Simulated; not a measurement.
# MoZnSr2O6N, PBE: a self-consistent calculation at fixed positions

Program: an electronic-structure code (development build), plane waves with its own PAW datasets. The cell is a crystal's, with a point defect. It was generated, and needn't be a real material.

## Input

Lengths are in Å, energies in eV and positions fractional. Keys for the starting density, mixing and convergence are left out.

```yaml
crystal:
  lattice:
    - [0.004319, 4.050686, 4.042833]
    - [4.055131, -0.00602, 4.053171]
    - [4.083869, 4.089762, -0.034757]
  atoms:
    - { symbol: Mo, position: [0.976622, 0.990995, 0.053229] }
    - { symbol: Zn, position: [0.505714, 0.505785, 0.505361] }
    - { symbol: Sr, position: [0.252661, 0.272868, 0.246348] }
    - { symbol: Sr, position: [0.767842, 0.733518, 0.732896] }
    - { symbol: O, position: [0.740682, 0.265566, 0.256747] }
    - { symbol: O, position: [0.244533, 0.744772, 0.266523] }
    - { symbol: O, position: [0.213964, 0.749628, 0.746309] }
    - { symbol: O, position: [0.78415, 0.24106, 0.738847] }
    - { symbol: O, position: [0.234934, 0.258614, 0.750887] }
    - { symbol: O, position: [0.760177, 0.739137, 0.257559] }
    - { symbol: "N", position: [0.193854, 0.559579, 0.466824] }
kpoints:
  mp_grid: { grid: [4, 4, 4], shift: [0.5, 0.0, 0.0] }
magnetization:
  spin_polarized: false
scf:
  occupations: { method: fermi_dirac, width: 0.0136 }
  lower_state_search: "off"
hamiltonian:
  pseudopotentials: { kind: paw }
  xc: pbe
total_charge: 2
basis:
  ecutwfc: 420
```

## Result

- Free energy: -19168.7707 eV per cell, -1742.6155 eV per atom (its zero depends on the PAW datasets)
- Energy extrapolated to zero smearing: -19168.7689 eV per cell
- Valence electrons: 85
- k-points at the start of the run: 32
- Spin: not polarised

Electrons near each atom are the smooth valence density's integral over a sphere (radii in Å: Mo 1.40, Zn 1.40, Sr 1.40, O 0.95, N 1.02). The spheres may overlap, only waves up to 11 Å⁻¹ are summed, and the values aren't ionic charges.

| Atom | Electrons |
|---|---|
| Mo 1 | 12.83 |
| Zn 2 | 12.31 |
| Sr 3 | 7.99 |
| Sr 4 | 8.09 |
| O 5 | 5.60 |
| O 6 | 6.31 |
| O 7 | 5.51 |
| O 8 | 5.52 |
| O 9 | 5.53 |
| O 10 | 5.62 |
| N 11 | 6.06 |

Long-wave Fourier components of the smooth valence density, as its integral over the cell times exp(-iG·r), in electrons:

| h k l | d, Å | Re | Im |
|---|---|---|---|
| 0 0 1 | 4.737 | -6.31 | -3.52 |
| 0 1 0 | 4.693 | -6.23 | 2.31 |
| 1 1 1 | 4.684 | 1.71 | -4.17 |
| 1 0 0 | 4.677 | 5.51 | -1.72 |
| 1 0 1 | 4.073 | 14.7 | 3.18 |
| 0 1 1 | 4.067 | 20.2 | -3.83 |
| 1 1 0 | 4.065 | 16.4 | 6.47 |
| 0 1 -1 | 2.893 | 17.9 | -0.82 |
| 1 1 2 | 2.890 | 13.6 | -1.36 |
| 1 0 -1 | 2.884 | 13.8 | 2.97 |
| 1 2 1 | 2.867 | 15.6 | 0.53 |
| 1 -1 0 | 2.866 | 13.3 | 2.16 |
| 2 1 1 | 2.861 | 12.7 | -0.28 |
| 1 0 2 | 2.470 | -1.78 | -4.58 |

This state isn't known to be the ground state.
